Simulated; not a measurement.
# Ca2Ge4O10, PBE: a self-consistent calculation at fixed positions

Program: an electronic-structure code (development build), plane waves with its own PAW datasets. The cell is a known structure type with other elements put in, then strained and with its atoms displaced. It was generated, and needn't be a real material.

## Input

Lengths are in Å, energies in eV and positions fractional. Keys for the starting density, mixing and convergence are left out.

```yaml
crystal:
  lattice:
    - [-6.633495, -0.011306, -0.023548]
    - [-1.261859, -4.288989, 2.980457]
    - [-1.247357, 4.276651, 2.968904]
  atoms:
    - { symbol: Ca, position: [0.749069, 0.824777, 0.674363] }
    - { symbol: Ca, position: [0.250783, 0.167773, 0.330717] }
    - { symbol: Ge, position: [0.501527, 0.497978, 0.999764] }
    - { symbol: Ge, position: [0.999946, 0.498503, 0.995522] }
    - { symbol: Ge, position: [0.252895, 0.814395, 0.688458] }
    - { symbol: Ge, position: [0.750448, 0.187463, 0.306363] }
    - { symbol: O, position: [0.252196, 0.439291, 0.060715] }
    - { symbol: O, position: [0.747661, 0.558455, 0.942177] }
    - { symbol: O, position: [0.087578, 0.12606, 0.765622] }
    - { symbol: O, position: [0.416105, 0.73048, 0.373514] }
    - { symbol: O, position: [0.915774, 0.867555, 0.228802] }
    - { symbol: O, position: [0.586982, 0.268062, 0.626374] }
    - { symbol: O, position: [0.605568, 0.206682, 0.102978] }
    - { symbol: O, position: [0.895338, 0.397205, 0.295619] }
    - { symbol: O, position: [0.396683, 0.793781, 0.89299] }
    - { symbol: O, position: [0.098469, 0.605267, 0.706189] }
kpoints:
  mp_grid: { grid: [3, 4, 4], shift: [0.0, 0.5, 0.0] }
magnetization:
  spin_polarized: false
scf:
  occupations: { method: fermi_dirac }
  lower_state_search: "off"
hamiltonian:
  pseudopotentials: { kind: paw }
  xc: pbe
basis:
  ecutwfc: 420
```

## Result

- Free energy: -26492.6365 eV per cell, -1655.7898 eV per atom (its zero depends on the PAW datasets)
- Energy extrapolated to zero smearing: -26492.6365 eV per cell
- Valence electrons: 136
- k-points at the start of the run: 24
- Spin: not polarised

Electrons near each atom are the smooth valence density's integral over a sphere (radii in Å: Ca 1.40, Ge 1.40, O 0.95). The spheres may overlap, only waves up to 11 Å⁻¹ are summed, and the values aren't ionic charges.

| Atom | Electrons |
|---|---|
| Ca 1 | 8.59 |
| Ca 2 | 8.56 |
| Ge 3 | 15.40 |
| Ge 4 | 15.29 |
| Ge 5 | 16.49 |
| Ge 6 | 16.45 |
| O 7 | 5.94 |
| O 8 | 5.98 |
| O 9 | 5.92 |
| O 10 | 5.91 |
| O 11 | 5.88 |
| O 12 | 5.89 |
| O 13 | 6.00 |
| O 14 | 5.96 |
| O 15 | 5.99 |
| O 16 | 5.93 |

Long-wave Fourier components of the smooth valence density, as its integral over the cell times exp(-iG·r), in electrons:

| h k l | d, Å | Re | Im |
|---|---|---|---|
| 1 0 0 | 6.121 | -0.33 | 0.36 |
| 0 1 0 | 4.897 | -16.7 | 0.00 |
| 0 0 1 | 4.885 | 17.0 | 0.37 |
| 1 1 0 | 4.604 | 14.0 | -0.82 |
| 1 0 1 | 4.586 | 14.3 | 0.81 |
| 0 1 -1 | 4.283 | -2.58 | -0.27 |
| 1 1 -1 | 3.513 | -11.3 | 1.29 |
| 1 -1 1 | 3.506 | 11.2 | -0.06 |
| 1 -1 0 | 3.341 | -16.1 | -0.77 |
| 1 0 -1 | 3.340 | -16.3 | 0.56 |
| 1 1 1 | 3.209 | 1.04 | -0.04 |
| 2 1 0 | 3.071 | -39.7 | 0.47 |
| 2 0 1 | 3.063 | 38.2 | 0.25 |
| 2 0 0 | 3.061 | -7.17 | 0.10 |

This state isn't known to be the ground state.
